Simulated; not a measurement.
# SnHfP, BLYP: a self-consistent calculation at fixed positions

Program: an electronic-structure code (development build), plane waves with its own PAW datasets. The cell is a known structure type with other elements put in, then strained and with its atoms displaced. It was generated, and needn't be a real material.

## Input

Lengths are in Å, energies in eV and positions fractional. Keys for the starting density, mixing and convergence are left out.

```yaml
crystal:
  lattice:
    - [0.01103, 3.171126, 3.079841]
    - [3.207875, -0.027793, 3.118664]
    - [3.177081, 3.179155, 0.003001]
  atoms:
    - { symbol: Sn, position: [0.531466, 0.487179, 0.527136] }
    - { symbol: Hf, position: [0.005417, 0.021144, 0.013839] }
    - { symbol: P, position: [0.306754, 0.276696, 0.190046] }
kpoints:
  mp_grid: { grid: [5, 5, 5], shift: [0.5, 0.0, 0.0] }
magnetization:
  spin_polarized: false
scf:
  occupations: { method: fermi_dirac }
  lower_state_search: "off"
hamiltonian:
  pseudopotentials: { kind: paw }
  xc: blyp
basis:
  ecutwfc: 420
```

## Result

- Free energy: -22544.6307 eV per cell, -7514.8769 eV per atom (its zero depends on the PAW datasets)
- Energy extrapolated to zero smearing: -22544.5989 eV per cell
- Valence electrons: 45
- k-points at the start of the run: 63
- Spin: not polarised

Electrons near each atom are the smooth valence density's integral over a sphere (radii in Å: Sn 1.40, Hf 1.40, P 1.39). The spheres may overlap, only waves up to 11 Å⁻¹ are summed, and the values aren't ionic charges.

| Atom | Electrons |
|---|---|
| Sn 1 | 12.50 |
| Hf 2 | 24.04 |
| P 3 | 4.91 |

Long-wave Fourier components of the smooth valence density, as its integral over the cell times exp(-iG·r), in electrons:

| h k l | d, Å | Re | Im |
|---|---|---|---|
| 0 1 0 | 3.683 | 9.40 | -5.96 |
| 1 1 1 | 3.640 | 10.1 | 0.37 |
| 0 0 1 | 3.635 | 11.0 | -2.52 |
| 1 0 0 | 3.622 | 9.21 | -1.17 |
| 1 0 1 | 3.189 | 23.9 | -5.33 |
| 0 1 1 | 3.187 | 24.1 | -5.19 |
| 1 1 0 | 3.097 | 24.1 | -2.90 |
| 1 -1 0 | 2.261 | 20.3 | -0.45 |
| 1 1 2 | 2.247 | 19.2 | -7.07 |
| 1 2 1 | 2.236 | 19.2 | -6.62 |
| 0 1 -1 | 2.235 | 20.1 | 0.45 |
| 2 1 1 | 2.209 | 18.7 | -6.90 |
| 1 0 -1 | 2.207 | 19.9 | 0.06 |
| 1 -1 1 | 1.929 | 7.21 | 2.09 |

This state isn't known to be the ground state.
